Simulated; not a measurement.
# TlAlF4, Hartree-Fock: a self-consistent calculation at fixed positions

Program: an electronic-structure code (development build), plane waves with its own PAW datasets. The cell matches entry 1000221 of the Crystallography Open Database, at 1.022 times its volume per atom.

## Input

Lengths are in Å, energies in eV and positions fractional. Keys for the starting density, mixing and convergence are left out.

```yaml
crystal:
  lattice:
    - [3.685376, 0.0, 0.0]
    - [0.0, 3.685376, 0.0]
    - [0.0, 0.0, 6.484738]
  atoms:
    - { symbol: Tl, position: [0.5, 0.5, 0.5] }
    - { symbol: Al, position: [0.0, 0.0, 0.0] }
    - { symbol: F, position: [0.5, 0.0, 0.0] }
    - { symbol: F, position: [0.0, 0.5, 0.0] }
    - { symbol: F, position: [0.0, 0.0, 0.2728] }
    - { symbol: F, position: [0.0, 0.0, 0.7272] }
kpoints:
  mp_grid: { grid: [3, 3, 2], shift: [0, 0, 0] }
magnetization:
  spin_polarized: false
scf:
  occupations: { method: methfessel_paxton, width: 0.1004 }
hamiltonian:
  pseudopotentials: { kind: paw }
  xc: hf
basis:
  ecutwfc: 420
```

## Result

The hybrid ran on the mesh above. Its free energy and density were then corrected to a 5×5×3 mesh, by adding the change that a PBE run showed between the two meshes.

- Free energy: -15044.6268 eV per cell, -2507.4378 eV per atom (its zero depends on the PAW datasets)
- Valence electrons: 44
- k-points at the start of the run: 6
- Spin: not polarised

Electrons near each atom are the smooth valence density's integral over a sphere (radii in Å: Tl 1.40, Al 1.40, F 0.96). The spheres may overlap, only waves up to 11 Å⁻¹ are summed, and the values aren't ionic charges.

| Atom | Electrons |
|---|---|
| Tl 1 | 11.06 |
| Al 2 | 4.42 |
| F 3 | 6.92 |
| F 4 | 6.92 |
| F 5 | 6.88 |
| F 6 | 6.88 |

Long-wave Fourier components of the smooth valence density, as its integral over the cell times exp(-iG·r), in electrons:

| h k l | d, Å | Re | Im |
|---|---|---|---|
| 0 0 1 | 6.485 | 2.46 | 0.00 |
| 0 1 0 | 3.685 | 4.67 | 0.00 |
| 1 0 0 | 3.685 | 4.67 | 0.00 |
| 0 0 2 | 3.242 | 8.32 | 0.00 |
| 0 1 1 | 3.204 | 6.18 | 0.00 |
| 0 1 -1 | 3.204 | 6.18 | 0.00 |
| 1 0 1 | 3.204 | 6.18 | 0.00 |
| 1 0 -1 | 3.204 | 6.18 | 0.00 |
| 1 1 0 | 2.606 | 6.11 | 0.00 |
| 1 -1 0 | 2.606 | 6.11 | 0.00 |
| 0 1 2 | 2.434 | -14.8 | 0.00 |
| 0 1 -2 | 2.434 | -14.8 | 0.00 |
| 1 0 2 | 2.434 | -14.8 | 0.00 |
| 1 0 -2 | 2.434 | -14.8 | 0.00 |

This state isn't known to be the ground state.
